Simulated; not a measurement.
# Ni2Cl4, PBE +U: a self-consistent calculation at fixed positions

Program: an electronic-structure code (development build), plane waves with its own PAW datasets. The cell is a known structure type with other elements put in, at an estimated volume. It was generated, and needn't be a real material.

## Input

Lengths are in Å, energies in eV and positions fractional. Keys for the starting density, mixing and convergence are left out.

```yaml
crystal:
  lattice:
    - [5.76103894, 0.0, 0.0]
    - [0.0, 5.76103894, 0.0]
    - [0.0, 0.0, 3.78702861]
  atoms:
    - { symbol: Ni, position: [0.0, 0.0, 0.0], spin: 2.0 }
    - { symbol: Ni, position: [0.5, 0.5, 0.5], spin: 2.0 }
    - { symbol: Cl, position: [0.304, 0.304, 0.0] }
    - { symbol: Cl, position: [0.696, 0.696, 0.0] }
    - { symbol: Cl, position: [0.804, 0.196, 0.5] }
    - { symbol: Cl, position: [0.196, 0.804, 0.5] }
kpoints:
  mp_grid: { grid: [3, 3, 5], shift: [0.5, 0.5, 0.5] }
magnetization:
  spin_polarized: true
scf:
  occupations: { method: gaussian, width: 0.0258 }
  lower_state_search: full
hamiltonian:
  pseudopotentials: { kind: paw }
  xc: pbe
  hubbard:
    projectors: all-electron-ortho-atomic
    sites: [{ species: Ni, l: d, u_eff: 2.79 }]
basis:
  ecutwfc: 420
```

## Result

- Free energy: -15999.4310 eV per cell, -2666.5718 eV per atom (its zero depends on the PAW datasets)
- Energy extrapolated to zero smearing: -15999.4310 eV per cell
- Valence electrons: 64
- k-points at the start of the run: 23 (the crystal's symmetry wasn't imposed)
- Spin: collinear
- Total spin moment of the cell: about 0.0 μB

Electrons near each atom are the smooth valence density's integral over a sphere (radii in Å: Ni 1.38, Cl 1.28). The spheres may overlap, only waves up to 11 Å⁻¹ are summed, and the values aren't ionic charges. The spin moments are the program's own, from other spheres that don't overlap.

| Atom | Electrons | Spin moment, μB |
|---|---|---|
| Ni 1 | 17.04 | -1.58 |
| Ni 2 | 17.04 | 1.58 |
| Cl 3 | 6.22 | 0.04 |
| Cl 4 | 6.22 | 0.04 |
| Cl 5 | 6.22 | -0.04 |
| Cl 6 | 6.22 | -0.04 |

Long-wave Fourier components of the smooth valence density, as its integral over the cell times exp(-iG·r), in electrons:

| h k l | d, Å | Re | Im |
|---|---|---|---|
| 1 1 0 | 4.074 | 32.0 | 0.00 |
| 1 -1 0 | 4.074 | 32.0 | 0.00 |
| 0 1 1 | 3.164 | 22.5 | 0.00 |
| 0 1 -1 | 3.164 | 22.5 | 0.00 |
| 1 0 1 | 3.164 | 22.5 | 0.00 |
| 1 0 -1 | 3.164 | 22.5 | 0.00 |
| 0 2 0 | 2.881 | 16.2 | 0.00 |
| 2 0 0 | 2.881 | 16.2 | 0.00 |
| 1 1 1 | 2.774 | -11.0 | 0.00 |
| 1 1 -1 | 2.774 | -11.0 | 0.00 |
| 1 -1 1 | 2.774 | 11.0 | 0.00 |
| 1 -1 -1 | 2.774 | 11.0 | 0.00 |
| 1 2 0 | 2.576 | 6.46 | 0.00 |
| 1 -2 0 | 2.576 | -6.46 | 0.00 |

This state isn't known to be the ground state.
